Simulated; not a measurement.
# La2ZrInC, a composed functional: a self-consistent calculation at fixed positions

Program: an electronic-structure code (development build), plane waves with its own PAW datasets. The cell is a crystal's, with a point defect. It was generated, and needn't be a real material.

## Input

Lengths are in Å, energies in eV and positions fractional. Keys for the starting density, mixing and convergence are left out.

```yaml
crystal:
  lattice:
    - [4.783847, -0.02983, -0.02977]
    - [-0.02983, 4.851419, 0.013646]
    - [-0.02977, 0.013646, 4.836639]
  atoms:
    - { symbol: La, position: [0.521151, 0.504159, 0.999006] }
    - { symbol: La, position: [0.00656, 0.507844, 0.492571] }
    - { symbol: Zr, position: [0.499889, 0.997422, 0.504674] }
    - { symbol: In, position: [0.992871, 0.010946, 0.01411] }
    - { symbol: C, position: [0.509871, 0.499265, 0.495399] }
kpoints:
  mp_grid: { grid: [4, 4, 4], shift: [0.0, 0.5, 0.5] }
magnetization:
  spin_polarized: false
scf:
  occupations: { method: methfessel_paxton, width: 0.0128 }
  lower_state_search: "off"
hamiltonian:
  pseudopotentials: { kind: paw }
  xc: { exchange: { slater: 0.46, b88: 0.54 }, correlation: vwn5 }
basis:
  ecutwfc: 420
```

## Result

- Free energy: -22429.9686 eV per cell, -4485.9937 eV per atom (its zero depends on the PAW datasets)
- Energy extrapolated to zero smearing: -22429.9685 eV per cell
- Valence electrons: 51
- k-points at the start of the run: 32
- Spin: not polarised

Electrons near each atom are the smooth valence density's integral over a sphere (radii in Å: La 1.40, Zr 1.40, In 1.40, C 1.06). The spheres may overlap, only waves up to 11 Å⁻¹ are summed, and the values aren't ionic charges.

| Atom | Electrons |
|---|---|
| La 1 | 8.49 |
| La 2 | 8.51 |
| Zr 3 | 10.01 |
| In 4 | 11.62 |
| C 5 | 3.89 |

Long-wave Fourier components of the smooth valence density, as its integral over the cell times exp(-iG·r), in electrons:

| h k l | d, Å | Re | Im |
|---|---|---|---|
| 0 1 0 | 4.851 | 1.32 | -0.04 |
| 0 0 1 | 4.836 | -1.92 | -1.06 |
| 1 0 0 | 4.783 | -1.82 | 1.33 |
| 0 1 1 | 3.434 | 4.46 | -1.07 |
| 1 -1 0 | 3.427 | 4.49 | 0.32 |
| 1 0 -1 | 3.422 | 8.15 | 2.19 |
| 0 1 -1 | 3.416 | 4.53 | -0.52 |
| 1 1 0 | 3.385 | 4.50 | -0.81 |
| 1 0 1 | 3.380 | 8.16 | -0.06 |
| 1 -1 -1 | 2.813 | 17.3 | 1.18 |
| 1 1 -1 | 2.780 | 17.1 | -0.17 |
| 1 -1 1 | 2.780 | 17.1 | -0.14 |
| 1 1 1 | 2.767 | 17.0 | -1.47 |
| 0 2 0 | 2.425 | 17.4 | -1.06 |

This state isn't known to be the ground state.
